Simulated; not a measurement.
# La2Pd2K2O6, PBE with spin-orbit coupling: a self-consistent calculation at fixed positions

Program: an electronic-structure code (development build), plane waves with its own PAW datasets. The cell matches entry 4307584 of the Crystallography Open Database, at 0.996 times its volume per atom.

## Input

Lengths are in Å, energies in eV and positions fractional. Keys for the starting density, mixing and convergence are left out.

```yaml
crystal:
  lattice:
    - [0.0, 3.979127, 0.0]
    - [6.703392, -1.989564, 0.0]
    - [2.004455, 0.0, -7.157935]
  atoms:
    - { symbol: La, position: [0.65026, 0.30052, 0.91728] }
    - { symbol: La, position: [0.34974, 0.69948, 0.08272] }
    - { symbol: Pd, position: [0.00608, 0.01216, 0.22541] }
    - { symbol: Pd, position: [0.99392, 0.98784, 0.77459] }
    - { symbol: K, position: [0.35744, 0.71488, 0.5652] }
    - { symbol: K, position: [0.64256, 0.28512, 0.4348] }
    - { symbol: O, position: [0.8345, 0.669, 0.8642] }
    - { symbol: O, position: [0.1655, 0.331, 0.1358] }
    - { symbol: O, position: [0.4941, 0.9882, 0.797] }
    - { symbol: O, position: [0.5059, 0.0118, 0.203] }
    - { symbol: O, position: [0.151, 0.302, 0.7138] }
    - { symbol: O, position: [0.849, 0.698, 0.2862] }
kpoints:
  mp_grid: { grid: [5, 3, 3], shift: [0.0, 0.5, 0.0] }
magnetization:
  noncollinear: true
  spin_orbit: true
scf:
  occupations: { method: fermi_dirac, width: 0.0109 }
hamiltonian:
  pseudopotentials: { kind: paw_fr }
  xc: pbe
basis:
  ecutwfc: 420
```

## Result

- Free energy: -32949.6101 eV per cell, -2745.8008 eV per atom (its zero depends on the PAW datasets)
- Energy extrapolated to zero smearing: -32949.6101 eV per cell
- Valence electrons: 112
- k-points at the start of the run: 23
- Spin: spinor wavefunctions, with every site's spin moment under 0.01 μB

Electrons near each atom are the smooth valence density's integral over a sphere (radii in Å: La 1.40, Pd 1.40, K 1.40, O 0.95). The spheres may overlap, only waves up to 11 Å⁻¹ are summed, and the values aren't ionic charges.

| Atom | Electrons |
|---|---|
| La 1 | 8.28 |
| La 2 | 8.28 |
| Pd 3 | 17.65 |
| Pd 4 | 17.65 |
| K 5 | 7.89 |
| K 6 | 7.89 |
| O 7 | 5.64 |
| O 8 | 5.64 |
| O 9 | 5.72 |
| O 10 | 5.72 |
| O 11 | 5.63 |
| O 12 | 5.63 |

Long-wave Fourier components of the smooth valence density, as its integral over the cell times exp(-iG·r), in electrons:

| h k l | d, Å | Re | Im |
|---|---|---|---|
| 0 0 1 | 7.158 | 14.5 | 0.00 |
| 0 1 0 | 6.455 | 25.7 | 0.00 |
| 0 1 1 | 5.604 | 5.53 | 0.00 |
| 0 1 -1 | 4.257 | 3.00 | 0.00 |
| 1 0 0 | 3.803 | 13.7 | 0.00 |
| 1 -1 0 | 3.803 | 13.7 | 0.00 |
| 0 0 2 | 3.579 | -29.9 | 0.00 |
| 0 1 2 | 3.564 | -29.5 | 0.00 |
| 1 0 1 | 3.474 | 4.73 | 0.00 |
| 1 -1 -1 | 3.474 | 4.73 | 0.00 |
| 0 2 1 | 3.294 | 1.93 | 0.00 |
| 1 0 -1 | 3.253 | 3.97 | 0.00 |
| 1 -1 1 | 3.253 | 3.97 | 0.00 |
| 0 2 0 | 3.228 | 3.75 | 0.00 |

This state isn't known to be the ground state.
